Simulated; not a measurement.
# Tm2CoAlC, PBE +U: a self-consistent calculation at fixed positions

Program: an electronic-structure code (development build), plane waves with its own PAW datasets. The cell is a crystal's, with a point defect. It was generated, and needn't be a real material.

## Input

Lengths are in Å, energies in eV and positions fractional. Keys for the starting density, mixing and convergence are left out.

```yaml
crystal:
  lattice:
    - [-2.031196, 2.979142, 4.253909]
    - [3.975079, 0.049531, -0.075323]
    - [2.104746, 3.081088, -4.290353]
  atoms:
    - { symbol: Tm, position: [0.187881, 0.696816, 0.814342], spin: 2.0 }
    - { symbol: Tm, position: [0.806223, 0.311636, 0.1925], spin: 2.0 }
    - { symbol: Co, position: [0.298526, 0.026073, 0.293091], spin: 3.0 }
    - { symbol: Al, position: [0.499242, 0.503177, 0.506934] }
    - { symbol: C, position: [0.003568, 0.000752, 0.999572] }
kpoints:
  mp_grid: { grid: [4, 5, 4], shift: [0.0, 0.5, 0.5] }
magnetization:
  spin_polarized: true
scf:
  occupations: { method: cold, width: 0.0674 }
  lower_state_search: full
hamiltonian:
  pseudopotentials: { kind: paw }
  xc: pbe
  hubbard:
    projectors: all-electron-ortho-atomic
    sites: [{ species: Co, l: d, u_eff: 5.69 }]
basis:
  ecutwfc: 420
```

## Result

- Free energy: -31733.6939 eV per cell, -6346.7388 eV per atom (its zero depends on the PAW datasets)
- Energy extrapolated to zero smearing: -31733.6963 eV per cell
- Valence electrons: 70
- k-points at the start of the run: 40
- Spin: collinear
- Total spin moment of the cell: about 1.3 μB

Electrons near each atom are the smooth valence density's integral over a sphere (radii in Å: Tm 1.40, Co 1.39, Al 1.40, C 1.06). The spheres may overlap, only waves up to 11 Å⁻¹ are summed, and the values aren't ionic charges. The spin moments are the program's own, from other spheres that don't overlap.

| Atom | Electrons | Spin moment, μB |
|---|---|---|
| Tm 1 | 20.84 | 1.41 |
| Tm 2 | 20.84 | 1.40 |
| Co 3 | 17.08 | -1.53 |
| Al 4 | 2.10 | 0.03 |
| C 5 | 3.67 | 0.08 |

Eigenvalues of the Hubbard occupation matrices (spin up; spin down):

- Co 3 3d: 0.10 0.13 0.84 0.92 0.94; 0.90 0.94 0.96 0.97 0.97

Long-wave Fourier components of the smooth valence density, as its integral over the cell times exp(-iG·r), in electrons:

| h k l | d, Å | Re | Im |
|---|---|---|---|
| 0 0 1 | 4.954 | 12.2 | -14.7 |
| 1 0 0 | 4.900 | 11.3 | -14.2 |
| 1 0 -1 | 4.232 | -7.82 | -1.60 |
| 1 -1 -1 | 3.649 | 2.23 | 0.76 |
| 0 1 0 | 3.545 | 3.23 | -1.91 |
| 0 1 1 | 3.359 | -35.5 | -10.4 |
| 1 -1 0 | 3.285 | -31.5 | -14.5 |
| 1 0 1 | 3.029 | 24.2 | 6.76 |
| 1 -1 -2 | 2.682 | 18.5 | 12.6 |
| 2 -1 -1 | 2.627 | 21.0 | -9.68 |
| 1 1 0 | 2.583 | 18.1 | -10.4 |
| 1 0 -2 | 2.569 | -26.8 | 9.40 |
| 0 1 -1 | 2.564 | 21.8 | 11.2 |
| 2 0 -1 | 2.546 | -27.6 | -12.3 |

This state isn't known to be the ground state. An open f shell has many self-consistent states, and a run often ends in a higher one.
